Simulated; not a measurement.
# O8As4Rb4, PBE: a self-consistent calculation at fixed positions

Program: an electronic-structure code (development build), plane waves with its own PAW datasets. The cell matches entry 7222741 of the Crystallography Open Database, at 1.004 times its volume per atom.

## Input

Lengths are in Å, energies in eV and positions fractional. Keys for the starting density, mixing and convergence are left out.

```yaml
crystal:
  lattice:
    - [7.30676, 0.0, 0.0]
    - [0.0, 7.762368, 0.0]
    - [0.0, 0.0, 5.418237]
  atoms:
    - { symbol: O, position: [0.267, 0.0455, 0.25] }
    - { symbol: O, position: [0.733, 0.9545, 0.75] }
    - { symbol: O, position: [0.267, 0.4545, 0.75] }
    - { symbol: O, position: [0.733, 0.5455, 0.25] }
    - { symbol: As, position: [0.1463, 0.8635, 0.25] }
    - { symbol: As, position: [0.8537, 0.1365, 0.75] }
    - { symbol: As, position: [0.1463, 0.6365, 0.75] }
    - { symbol: As, position: [0.8537, 0.3635, 0.25] }
    - { symbol: Rb, position: [0.3615, 0.3967, 0.25] }
    - { symbol: Rb, position: [0.6385, 0.6033, 0.75] }
    - { symbol: Rb, position: [0.3615, 0.1033, 0.75] }
    - { symbol: Rb, position: [0.6385, 0.8967, 0.25] }
    - { symbol: O, position: [0.266, 0.75, 0.0] }
    - { symbol: O, position: [0.734, 0.25, 0.5] }
    - { symbol: O, position: [0.734, 0.25, 0.0] }
    - { symbol: O, position: [0.266, 0.75, 0.5] }
kpoints:
  mp_grid: { grid: [3, 3, 4], shift: [0.0, 0.5, 0.5] }
magnetization:
  spin_polarized: false
scf:
  occupations: { method: fermi_dirac }
  lower_state_search: "off"
hamiltonian:
  pseudopotentials: { kind: paw }
  xc: pbe
basis:
  ecutwfc: 420
```

## Result

- Free energy: -37037.3868 eV per cell, -2314.8367 eV per atom (its zero depends on the PAW datasets)
- Energy extrapolated to zero smearing: -37037.3868 eV per cell
- Valence electrons: 144
- k-points at the start of the run: 8
- Spin: not polarised

Electrons near each atom are the smooth valence density's integral over a sphere (radii in Å: O 0.95, As 1.40, Rb 1.40). The spheres may overlap, only waves up to 11 Å⁻¹ are summed, and the values aren't ionic charges.

| Atom | Electrons |
|---|---|
| O 1 | 5.78 |
| O 2 | 5.78 |
| O 3 | 5.78 |
| O 4 | 5.78 |
| As 5 | 15.38 |
| As 6 | 15.38 |
| As 7 | 15.38 |
| As 8 | 15.38 |
| Rb 9 | 7.49 |
| Rb 10 | 7.49 |
| Rb 11 | 7.49 |
| Rb 12 | 7.49 |
| O 13 | 5.77 |
| O 14 | 5.77 |
| O 15 | 5.77 |
| O 16 | 5.77 |

Long-wave Fourier components of the smooth valence density, as its integral over the cell times exp(-iG·r), in electrons:

| h k l | d, Å | Re | Im |
|---|---|---|---|
| 1 0 0 | 7.307 | 8.80 | 0.00 |
| 1 1 0 | 5.320 | 33.8 | 0.00 |
| 1 -1 0 | 5.320 | -33.8 | 0.00 |
| 0 2 0 | 3.881 | -3.70 | 0.00 |
| 1 1 1 | 3.796 | -29.8 | 0.00 |
| 1 1 -1 | 3.796 | 29.8 | 0.00 |
| 1 -1 1 | 3.796 | -29.8 | 0.00 |
| 1 -1 -1 | 3.796 | 29.8 | 0.00 |
| 2 0 0 | 3.653 | -53.8 | 0.00 |
| 1 2 0 | 3.428 | -7.23 | 0.00 |
| 1 -2 0 | 3.428 | -7.23 | 0.00 |
| 2 1 0 | 3.306 | 38.9 | 0.00 |
| 2 -1 0 | 3.306 | -38.9 | 0.00 |
| 0 2 1 | 3.155 | 47.4 | 0.00 |

This state isn't known to be the ground state.
